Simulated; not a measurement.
# Te2Rb4O6, a composed functional: a self-consistent calculation at fixed positions

Program: an electronic-structure code (development build), plane waves with its own PAW datasets. The cell matches entry 7222622 of the Crystallography Open Database, at 0.989 times its volume per atom.

## Input

Lengths are in Å, energies in eV and positions fractional. Keys for the starting density, mixing and convergence are left out.

```yaml
crystal:
  lattice:
    - [0.0, 6.456199, 0.0]
    - [5.599357, -3.228099, 0.0]
    - [0.0, 0.0, -7.462489]
  atoms:
    - { symbol: Te, position: [0.34, 0.68, 0.648] }
    - { symbol: Te, position: [0.66, 0.32, 0.352] }
    - { symbol: Rb, position: [0.666, 0.332, 0.875] }
    - { symbol: Rb, position: [0.334, 0.668, 0.125] }
    - { symbol: O, position: [0.766, 0.532, 0.546] }
    - { symbol: O, position: [0.234, 0.468, 0.454] }
    - { symbol: Rb, position: [0.0, 0.0, 0.5] }
    - { symbol: Rb, position: [0.0, 0.0, 0.0] }
    - { symbol: O, position: [0.19, 0.81, 0.781] }
    - { symbol: O, position: [0.38, 0.19, 0.219] }
    - { symbol: O, position: [0.81, 0.19, 0.219] }
    - { symbol: O, position: [0.62, 0.81, 0.781] }
kpoints:
  mp_grid: { grid: [3, 3, 3], shift: [0.0, 0.0, 0.5] }
magnetization:
  spin_polarized: false
scf:
  occupations: { method: gaussian, width: 0.0134 }
  lower_state_search: "off"
hamiltonian:
  pseudopotentials: { kind: paw }
  xc: { exchange: r2scan, correlation: pbesol }
basis:
  ecutwfc: 500
```

## Result

- Free energy: -30562.8435 eV per cell, -2546.9036 eV per atom (its zero depends on the PAW datasets)
- Energy extrapolated to zero smearing: -30562.8429 eV per cell
- Valence electrons: 104
- k-points at the start of the run: 10
- Spin: not polarised

Electrons near each atom are the smooth valence density's integral over a sphere (radii in Å: Te 1.40, Rb 1.40, O 0.95). The spheres may overlap, only waves up to 11 Å⁻¹ are summed, and the values aren't ionic charges.

| Atom | Electrons |
|---|---|
| Te 1 | 14.86 |
| Te 2 | 14.86 |
| Rb 3 | 7.48 |
| Rb 4 | 7.48 |
| O 5 | 5.69 |
| O 6 | 5.69 |
| Rb 7 | 7.51 |
| Rb 8 | 7.52 |
| O 9 | 5.73 |
| O 10 | 5.73 |
| O 11 | 5.73 |
| O 12 | 5.73 |

Long-wave Fourier components of the smooth valence density, as its integral over the cell times exp(-iG·r), in electrons:

| h k l | d, Å | Re | Im |
|---|---|---|---|
| 0 0 1 | 7.463 | -13.0 | 0.00 |
| 0 1 0 | 5.599 | -6.81 | 0.00 |
| 1 0 0 | 5.593 | -10.2 | 0.00 |
| 1 -1 0 | 5.593 | -10.2 | 0.00 |
| 0 1 1 | 4.479 | -17.0 | 0.00 |
| 0 1 -1 | 4.479 | 44.2 | 0.00 |
| 1 0 1 | 4.476 | 9.65 | 0.00 |
| 1 0 -1 | 4.476 | -6.72 | 0.00 |
| 1 -1 1 | 4.476 | -6.72 | 0.00 |
| 1 -1 -1 | 4.476 | 9.65 | 0.00 |
| 0 0 2 | 3.731 | -5.91 | 0.00 |
| 1 1 0 | 3.232 | 35.6 | 0.00 |
| 1 -2 0 | 3.232 | 35.6 | 0.00 |
| 2 -1 0 | 3.228 | 30.2 | 0.00 |

This state isn't known to be the ground state.
